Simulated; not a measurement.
# Mg3BTe4, r2SCAN: a self-consistent calculation at fixed positions

Program: an electronic-structure code (development build), plane waves with its own PAW datasets. The cell is a crystal's, with a point defect. It was generated, and needn't be a real material.

## Input

Lengths are in Å, energies in eV and positions fractional. Keys for the starting density, mixing and convergence are left out.

```yaml
crystal:
  lattice:
    - [6.778521, 3.720574, 0.157409]
    - [-2.295055, 3.782145, -0.002887]
    - [0.129974, 0.069635, 6.922668]
  atoms:
    - { symbol: Mg, position: [0.172003, 0.510174, 0.994612] }
    - { symbol: Mg, position: [0.665231, 0.992977, 0.99108] }
    - { symbol: B, position: [0.341767, 0.012337, 0.499091] }
    - { symbol: Mg, position: [0.827456, 0.509808, 0.503261] }
    - { symbol: Te, position: [0.152503, 0.512695, 0.384934] }
    - { symbol: Te, position: [0.665502, 0.982527, 0.380532] }
    - { symbol: Te, position: [0.3374, 0.01472, 0.866673] }
    - { symbol: Te, position: [0.850287, 0.499125, 0.884775] }
kpoints:
  mp_grid: { grid: [3, 4, 3], shift: [0.5, 0.5, 0.0] }
magnetization:
  spin_polarized: false
scf:
  occupations: { method: fermi_dirac, width: 0.0167 }
  lower_state_search: "off"
hamiltonian:
  pseudopotentials: { kind: paw }
  xc: r2scan
basis:
  ecutwfc: 500
```

## Result

- Free energy: -33917.6326 eV per cell, -4239.7041 eV per atom (its zero depends on the PAW datasets)
- Energy extrapolated to zero smearing: -33917.6323 eV per cell
- Valence electrons: 97
- k-points at the start of the run: 18
- Spin: not polarised

Electrons near each atom are the smooth valence density's integral over a sphere (radii in Å: Mg 1.40, B 1.15, Te 1.40). The spheres may overlap, only waves up to 11 Å⁻¹ are summed, and the values aren't ionic charges.

| Atom | Electrons |
|---|---|
| Mg 1 | 9.07 |
| Mg 2 | 9.00 |
| B 3 | 2.10 |
| Mg 4 | 9.10 |
| Te 5 | 14.15 |
| Te 6 | 14.25 |
| Te 7 | 14.27 |
| Te 8 | 14.37 |

Long-wave Fourier components of the smooth valence density, as its integral over the cell times exp(-iG·r), in electrons:

| h k l | d, Å | Re | Im |
|---|---|---|---|
| 1 0 0 | 7.720 | 4.58 | 5.78 |
| 0 0 1 | 6.918 | 5.62 | 1.86 |
| 1 0 1 | 5.262 | -1.11 | -6.03 |
| 1 0 -1 | 5.049 | -4.20 | -5.19 |
| 0 1 0 | 4.420 | -6.32 | 2.33 |
| 1 -1 0 | 3.909 | -35.8 | 4.58 |
| 2 0 0 | 3.860 | -31.3 | -4.86 |
| 1 1 0 | 3.766 | -38.1 | 6.12 |
| 0 1 1 | 3.725 | 7.48 | -1.19 |
| 0 1 -1 | 3.725 | 3.12 | -2.38 |
| 0 0 2 | 3.459 | 26.1 | 43.2 |
| 1 -1 1 | 3.435 | 20.8 | -5.33 |
| 2 0 1 | 3.432 | -28.1 | 7.43 |
| 1 -1 -1 | 3.373 | -27.0 | -3.95 |

This state isn't known to be the ground state.
